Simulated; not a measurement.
# Ga2AuMn3Dy3, r2SCAN: a self-consistent calculation at fixed positions

Program: an electronic-structure code (development build), plane waves with its own PAW datasets. The cell is a known structure type with other elements put in, then strained and with its atoms displaced. It was generated, and needn't be a real material.

## Input

Lengths are in Å, energies in eV and positions fractional. Keys for the starting density, mixing and convergence are left out.

```yaml
crystal:
  lattice:
    - [7.390184, 0.145044, 0.175034]
    - [-3.569479, 6.034364, 0.171201]
    - [0.106859, 0.182383, 4.309695]
  atoms:
    - { symbol: Ga, position: [0.342347, 0.676586, 0.012113] }
    - { symbol: Ga, position: [0.662453, 0.332804, 0.000932] }
    - { symbol: Au, position: [0.99407, 0.998483, 0.505967] }
    - { symbol: Mn, position: [0.252662, 0.991522, 0.001833], spin: 4.5 }
    - { symbol: Mn, position: [0.748057, 0.746385, 0.998719], spin: -4.5 }
    - { symbol: Mn, position: [0.002629, 0.258458, 0.009222], spin: 4.5 }
    - { symbol: Dy, position: [0.569608, 0.998326, 0.485133], spin: -5.0 }
    - { symbol: Dy, position: [0.432706, 0.434429, 0.502431], spin: 5.0 }
    - { symbol: Dy, position: [0.007672, 0.569668, 0.503801], spin: -5.0 }
kpoints:
  mp_grid: { grid: [3, 3, 4], shift: [0.0, 0.5, 0.0] }
magnetization:
  spin_polarized: true
scf:
  occupations: { method: fermi_dirac, width: 0.0839 }
hamiltonian:
  pseudopotentials: { kind: paw }
  xc: r2scan
basis:
  ecutwfc: 500
```

## Result

- Free energy: -64314.2876 eV per cell, -7146.0320 eV per atom (its zero depends on the PAW datasets)
- Energy extrapolated to zero smearing: -64314.1732 eV per cell
- Valence electrons: 150
- k-points at the start of the run: 19
- Spin: collinear
- Total spin moment of the cell: about -0.9 μB

Electrons near each atom are the smooth valence density's integral over a sphere (radii in Å: Ga 1.40, Au 1.40, Mn 1.40, Dy 1.40). The spheres may overlap, only waves up to 11 Å⁻¹ are summed, and the values aren't ionic charges. The spin moments are the program's own, from other spheres that don't overlap.

| Atom | Electrons | Spin moment, μB |
|---|---|---|
| Ga 1 | 12.30 | -0.04 |
| Ga 2 | 12.25 | -0.03 |
| Au 3 | 17.93 | 0.03 |
| Mn 4 | 13.99 | 4.10 |
| Mn 5 | 14.01 | -4.12 |
| Mn 6 | 13.99 | 4.16 |
| Dy 7 | 17.78 | -4.88 |
| Dy 8 | 17.76 | 4.85 |
| Dy 9 | 17.75 | -4.86 |

Long-wave Fourier components of the smooth valence density, as its integral over the cell times exp(-iG·r), in electrons:

| h k l | d, Å | Re | Im |
|---|---|---|---|
| 1 0 0 | 6.417 | 3.02 | 0.00 |
| 1 -1 0 | 6.209 | 2.84 | 1.31 |
| 0 1 0 | 6.087 | 3.82 | 1.83 |
| 0 0 1 | 4.295 | -2.84 | -1.93 |
| 1 0 1 | 3.716 | -1.99 | 1.70 |
| 2 -1 0 | 3.690 | 4.92 | 3.13 |
| 0 1 1 | 3.655 | -1.02 | -0.75 |
| 1 1 0 | 3.613 | 6.00 | -0.59 |
| 1 -1 -1 | 3.538 | -3.42 | -3.63 |
| 1 -1 1 | 3.526 | 0.21 | 0.59 |
| 1 -2 0 | 3.502 | 4.31 | -0.58 |
| 1 0 -1 | 3.438 | -1.42 | -1.57 |
| 0 1 -1 | 3.379 | -0.55 | 1.29 |
| 2 0 0 | 3.209 | 23.7 | -0.57 |

A later search on this cell and these settings reached a state 3.6 meV per atom lower, so the state above isn't the ground state. An open f shell has many self-consistent states, and a run often ends in a higher one.
